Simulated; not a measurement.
# Yb4Ir8, PBE: a self-consistent calculation at fixed positions

Program: an electronic-structure code (development build), plane waves with its own PAW datasets. The cell matches entry 1537899 of the Crystallography Open Database, at 0.992 times its volume per atom.

## Input

Lengths are in Å, energies in eV and positions fractional. Keys for the starting density, mixing and convergence are left out.

```yaml
crystal:
  lattice:
    - [3.72895441, 3.72895441, 7.45790882]
    - [7.45790882, 3.72895441, 3.72895441]
    - [3.72895441, 7.45790882, 3.72895441]
  atoms:
    - { symbol: Yb, position: [0.0, 0.0, 0.0] }
    - { symbol: Yb, position: [0.5, 0.5, 0.5] }
    - { symbol: Yb, position: [0.125, 0.125, 0.125] }
    - { symbol: Yb, position: [0.625, 0.625, 0.625] }
    - { symbol: Ir, position: [0.3125, 0.3125, 0.3125] }
    - { symbol: Ir, position: [0.8125, 0.8125, 0.8125] }
    - { symbol: Ir, position: [0.0625, 0.5625, 0.0625] }
    - { symbol: Ir, position: [0.5625, 0.0625, 0.5625] }
    - { symbol: Ir, position: [0.0625, 0.5625, 0.5625] }
    - { symbol: Ir, position: [0.5625, 0.0625, 0.0625] }
    - { symbol: Ir, position: [0.0625, 0.0625, 0.5625] }
    - { symbol: Ir, position: [0.5625, 0.5625, 0.0625] }
kpoints:
  mp_grid: { grid: [4, 4, 4], shift: [0.0, 0.0, 0.0] }
magnetization:
  spin_polarized: true
scf:
  occupations: { method: fermi_dirac, width: 0.036 }
hamiltonian:
  pseudopotentials: { kind: paw }
  xc: pbe
basis:
  ecutwfc: 420
```

## Result

- Free energy: -150669.6861 eV per cell, -12555.8072 eV per atom (its zero depends on the PAW datasets)
- Energy extrapolated to zero smearing: -150669.6307 eV per cell
- Valence electrons: 232
- k-points at the start of the run: 13
- Spin: collinear

Electrons near each atom are the smooth valence density's integral over a sphere (radii in Å: Yb 1.40, Ir 1.40). The spheres may overlap, only waves up to 11 Å⁻¹ are summed, and the values aren't ionic charges. The spin moments are the program's own, from other spheres that don't overlap.

| Atom | Electrons | Spin moment, μB |
|---|---|---|
| Yb 1 | 22.18 | 0.19 |
| Yb 2 | 22.18 | 0.19 |
| Yb 3 | 22.18 | 0.19 |
| Yb 4 | 22.18 | 0.19 |
| Ir 5 | 16.21 | 0.04 |
| Ir 6 | 16.21 | 0.04 |
| Ir 7 | 16.21 | 0.04 |
| Ir 8 | 16.21 | 0.04 |
| Ir 9 | 16.21 | 0.04 |
| Ir 10 | 16.21 | 0.04 |
| Ir 11 | 16.21 | 0.04 |
| Ir 12 | 16.21 | 0.04 |

Long-wave Fourier components of the smooth valence density, as its integral over the cell times exp(-iG·r), in electrons:

| h k l | d, Å | Re | Im |
|---|---|---|---|
| 1 0 1 | 4.306 | 2.38 | -2.38 |
| 0 1 1 | 4.306 | 2.38 | -2.38 |
| 2 2 2 | 4.306 | 2.38 | 2.38 |
| 1 1 0 | 4.306 | 2.38 | -2.38 |
| 0 1 -1 | 2.637 | 60.0 | 0.00 |
| 1 -1 0 | 2.637 | 60.0 | 0.00 |
| 2 3 3 | 2.637 | 60.0 | 0.00 |
| 3 2 3 | 2.637 | 60.0 | 0.00 |
| 1 0 -1 | 2.637 | 60.0 | 0.00 |
| 3 3 2 | 2.637 | 60.0 | 0.00 |
| 2 1 3 | 2.249 | 46.3 | 46.3 |
| 1 2 3 | 2.249 | 46.3 | 46.3 |
| 3 3 4 | 2.249 | 46.2 | -46.2 |
| 0 0 2 | 2.249 | 46.3 | -46.3 |

This state isn't known to be the ground state.
